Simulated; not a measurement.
# Bi4Ga4, PBE: a self-consistent calculation at fixed positions

Program: an electronic-structure code (development build), plane waves with its own PAW datasets. The cell is a known structure type with other elements put in, at an estimated volume. It was generated, and needn't be a real material.

## Input

Lengths are in Å, energies in eV and positions fractional. Keys for the starting density, mixing and convergence are left out.

```yaml
crystal:
  lattice:
    - [1.977587, 3.425277, 0.0]
    - [-1.977587, 3.425277, 0.0]
    - [0.0, 0.0, 16.821374]
  atoms:
    - { symbol: Bi, position: [0.6667, 0.6666, 0.15] }
    - { symbol: Bi, position: [0.6666, 0.6667, 0.85] }
    - { symbol: Ga, position: [0.3333, 0.3334, 0.425] }
    - { symbol: Ga, position: [0.3334, 0.3333, 0.575] }
    - { symbol: Ga, position: [0.0, 0.0, 0.075] }
    - { symbol: Ga, position: [0.0, 0.0, 0.925] }
    - { symbol: Bi, position: [0.0, 0.0, 0.35] }
    - { symbol: Bi, position: [0.0, 0.0, 0.65] }
kpoints:
  mp_grid: { grid: [5, 5, 1], shift: [0.0, 0.0, 0.5] }
magnetization:
  spin_polarized: false
scf:
  occupations: { method: fermi_dirac, width: 0.0731 }
  lower_state_search: "off"
hamiltonian:
  pseudopotentials: { kind: paw }
  xc: pbe
basis:
  ecutwfc: 420
```

## Result

- Free energy: -64715.7313 eV per cell, -8089.4664 eV per atom (its zero depends on the PAW datasets)
- Energy extrapolated to zero smearing: -64715.6887 eV per cell
- Valence electrons: 112
- k-points at the start of the run: 9
- Spin: not polarised

Electrons near each atom are the smooth valence density's integral over a sphere (radii in Å: Bi 1.40, Ga 1.40). The spheres may overlap, only waves up to 11 Å⁻¹ are summed, and the values aren't ionic charges.

| Atom | Electrons |
|---|---|
| Bi 1 | 13.00 |
| Bi 2 | 13.00 |
| Ga 3 | 12.15 |
| Ga 4 | 12.15 |
| Ga 5 | 12.15 |
| Ga 6 | 12.15 |
| Bi 7 | 12.99 |
| Bi 8 | 12.99 |

Long-wave Fourier components of the smooth valence density, as its integral over the cell times exp(-iG·r), in electrons:

| h k l | d, Å | Re | Im |
|---|---|---|---|
| 0 0 2 | 8.411 | 12.0 | 0.00 |
| 0 0 4 | 4.205 | -47.0 | 0.00 |
| 0 1 0 | 3.425 | 18.7 | -1.21 |
| 1 0 0 | 3.425 | 18.7 | -1.21 |
| 1 1 0 | 3.425 | 18.7 | 1.21 |
| 0 1 1 | 3.356 | 10.1 | 23.8 |
| 0 1 -1 | 3.356 | 10.1 | 23.8 |
| 1 0 1 | 3.356 | 10.1 | 23.8 |
| 1 0 -1 | 3.356 | 10.1 | 23.8 |
| 1 1 1 | 3.356 | 10.1 | -23.8 |
| 1 1 -1 | 3.356 | 10.1 | -23.8 |
| 0 1 2 | 3.172 | 2.90 | -14.0 |
| 0 1 -2 | 3.172 | 2.91 | -14.0 |
| 1 0 2 | 3.172 | 2.91 | -14.0 |

This state isn't known to be the ground state.
